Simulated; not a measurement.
# Ba2Rh2H2Sn2, r2SCAN with spin-orbit coupling: a self-consistent calculation at fixed positions

Program: an electronic-structure code (development build), plane waves with its own PAW datasets. The cell is a known structure type with other elements put in, at an estimated volume. It was generated, and needn't be a real material.

## Input

Lengths are in Å, energies in eV and positions fractional. Keys for the starting density, mixing and convergence are left out.

```yaml
crystal:
  lattice:
    - [2.273083, 3.937094, 0.0]
    - [-2.273082, 3.937094, 5.283084]
    - [4.546165, 0.0, 5.283084]
  atoms:
    - { symbol: Ba, position: [0.0, 0.0, 0.0] }
    - { symbol: Ba, position: [0.5, 0.5, 0.5] }
    - { symbol: Rh, position: [0.22455, 0.10875, 0.44215], spin: 1, spin_axis: [0.65226, 0.0, 0.75799] }
    - { symbol: Rh, position: [0.72455, 0.60875, 0.94215], spin: 1, spin_axis: [0.65226, 0.0, 0.75799] }
    - { symbol: H, position: [0.06315, 0.27015, 0.60355] }
    - { symbol: H, position: [0.56315, 0.77015, 0.10355] }
    - { symbol: Sn, position: [0.2788, 0.3879, 0.0545] }
    - { symbol: Sn, position: [0.7788, 0.8879, 0.5545] }
kpoints:
  mp_grid: { grid: [4, 3, 3], shift: [0.0, 0.0, 0.0] }
magnetization:
  noncollinear: true
  spin_orbit: true
scf:
  occupations: { method: fermi_dirac }
hamiltonian:
  pseudopotentials: { kind: paw_fr }
  xc: r2scan
basis:
  ecutwfc: 500
```

## Result

- Free energy: -36811.7772 eV per cell, -4601.4721 eV per atom (its zero depends on the PAW datasets)
- Energy extrapolated to zero smearing: -36811.7011 eV per cell
- Valence electrons: 84
- k-points at the start of the run: 36
- Spin: spinor wavefunctions, with every site's spin moment under 0.01 μB

Electrons near each atom are the smooth valence density's integral over a sphere (radii in Å: Ba 1.40, Rh 1.40, H 0.66, Sn 1.40). The spheres may overlap, only waves up to 11 Å⁻¹ are summed, and the values aren't ionic charges.

| Atom | Electrons |
|---|---|
| Ba 1 | 7.36 |
| Ba 2 | 7.36 |
| Rh 3 | 16.25 |
| Rh 4 | 16.25 |
| H 5 | 0.68 |
| H 6 | 0.68 |
| Sn 7 | 12.32 |
| Sn 8 | 12.32 |

Long-wave Fourier components of the smooth valence density, as its integral over the cell times exp(-iG·r), in electrons:

| h k l | d, Å | Re | Im |
|---|---|---|---|
| 0 1 1 | 5.283 | -34.5 | 2.32 |
| 1 0 1 | 3.937 | -13.5 | 6.67 |
| 0 1 -1 | 3.937 | -13.5 | 6.65 |
| 1 1 0 | 3.937 | -13.5 | -6.67 |
| 1 1 2 | 3.157 | 13.2 | -4.64 |
| 1 -1 0 | 3.157 | 37.7 | -2.62 |
| 0 2 0 | 3.157 | 13.2 | -4.62 |
| 0 0 2 | 3.157 | 37.7 | 2.61 |
| 1 2 1 | 3.157 | 37.7 | 2.62 |
| 1 0 -1 | 3.157 | 13.2 | 4.64 |
| 0 2 2 | 2.642 | 31.0 | -0.48 |
| 1 -1 2 | 2.273 | 32.5 | 0.00 |
| 2 1 1 | 2.273 | 32.5 | 0.00 |
| 1 2 -1 | 2.273 | 32.5 | 0.00 |

This state isn't known to be the ground state.
